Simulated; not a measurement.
# CaSb2O6, PBE: a self-consistent calculation at fixed positions

Program: an electronic-structure code (development build), plane waves with its own PAW datasets. The cell matches entry 2009656 of the Crystallography Open Database, at 0.998 times its volume per atom.

## Input

Lengths are in Å, energies in eV and positions fractional. Keys for the starting density, mixing and convergence are left out.

```yaml
crystal:
  lattice:
    - [5.236571, 0.0, 0.0]
    - [-2.618285, 4.535007, 0.0]
    - [0.0, 0.0, 5.018335]
  atoms:
    - { symbol: Ca, position: [0.0, 0.0, 0.0] }
    - { symbol: Sb, position: [0.33333, 0.66667, 0.5] }
    - { symbol: Sb, position: [0.66667, 0.33333, 0.5] }
    - { symbol: O, position: [0.373, 0.0, 0.2899] }
    - { symbol: O, position: [0.0, 0.373, 0.2899] }
    - { symbol: O, position: [0.627, 0.627, 0.2899] }
    - { symbol: O, position: [0.0, 0.627, 0.7101] }
    - { symbol: O, position: [0.627, 0.0, 0.7101] }
    - { symbol: O, position: [0.373, 0.373, 0.7101] }
kpoints:
  mp_grid: { grid: [4, 4, 4], shift: [0.0, 0.0, 0.5] }
magnetization:
  spin_polarized: false
scf:
  occupations: { method: methfessel_paxton, width: 0.0358 }
  lower_state_search: "off"
hamiltonian:
  pseudopotentials: { kind: paw }
  xc: pbe
basis:
  ecutwfc: 420
```

## Result

- Free energy: -18191.8091 eV per cell, -2021.3121 eV per atom (its zero depends on the PAW datasets)
- Energy extrapolated to zero smearing: -18191.8091 eV per cell
- Valence electrons: 76
- k-points at the start of the run: 10
- Spin: not polarised

Electrons near each atom are the smooth valence density's integral over a sphere (radii in Å: Ca 1.40, Sb 1.40, O 0.95). The spheres may overlap, only waves up to 11 Å⁻¹ are summed, and the values aren't ionic charges.

| Atom | Electrons |
|---|---|
| Ca 1 | 8.41 |
| Sb 2 | 14.23 |
| Sb 3 | 14.23 |
| O 4 | 5.81 |
| O 5 | 5.81 |
| O 6 | 5.81 |
| O 7 | 5.81 |
| O 8 | 5.81 |
| O 9 | 5.81 |

Long-wave Fourier components of the smooth valence density, as its integral over the cell times exp(-iG·r), in electrons:

| h k l | d, Å | Re | Im |
|---|---|---|---|
| 0 0 1 | 5.018 | -24.0 | 0.00 |
| 0 1 0 | 4.535 | -8.15 | 0.00 |
| 1 0 0 | 4.535 | -8.15 | 0.00 |
| 1 -1 0 | 4.535 | -8.15 | 0.00 |
| 0 1 1 | 3.365 | 16.5 | 0.00 |
| 0 1 -1 | 3.365 | 16.5 | 0.00 |
| 1 0 1 | 3.365 | 16.5 | 0.00 |
| 1 0 -1 | 3.365 | 16.5 | 0.00 |
| 1 -1 1 | 3.365 | 16.5 | 0.00 |
| 1 -1 -1 | 3.365 | 16.5 | 0.00 |
| 1 1 0 | 2.618 | 8.87 | 0.00 |
| 1 -2 0 | 2.618 | 8.87 | 0.00 |
| 2 -1 0 | 2.618 | 8.87 | 0.00 |
| 0 0 2 | 2.509 | -0.71 | 0.00 |

This state isn't known to be the ground state.
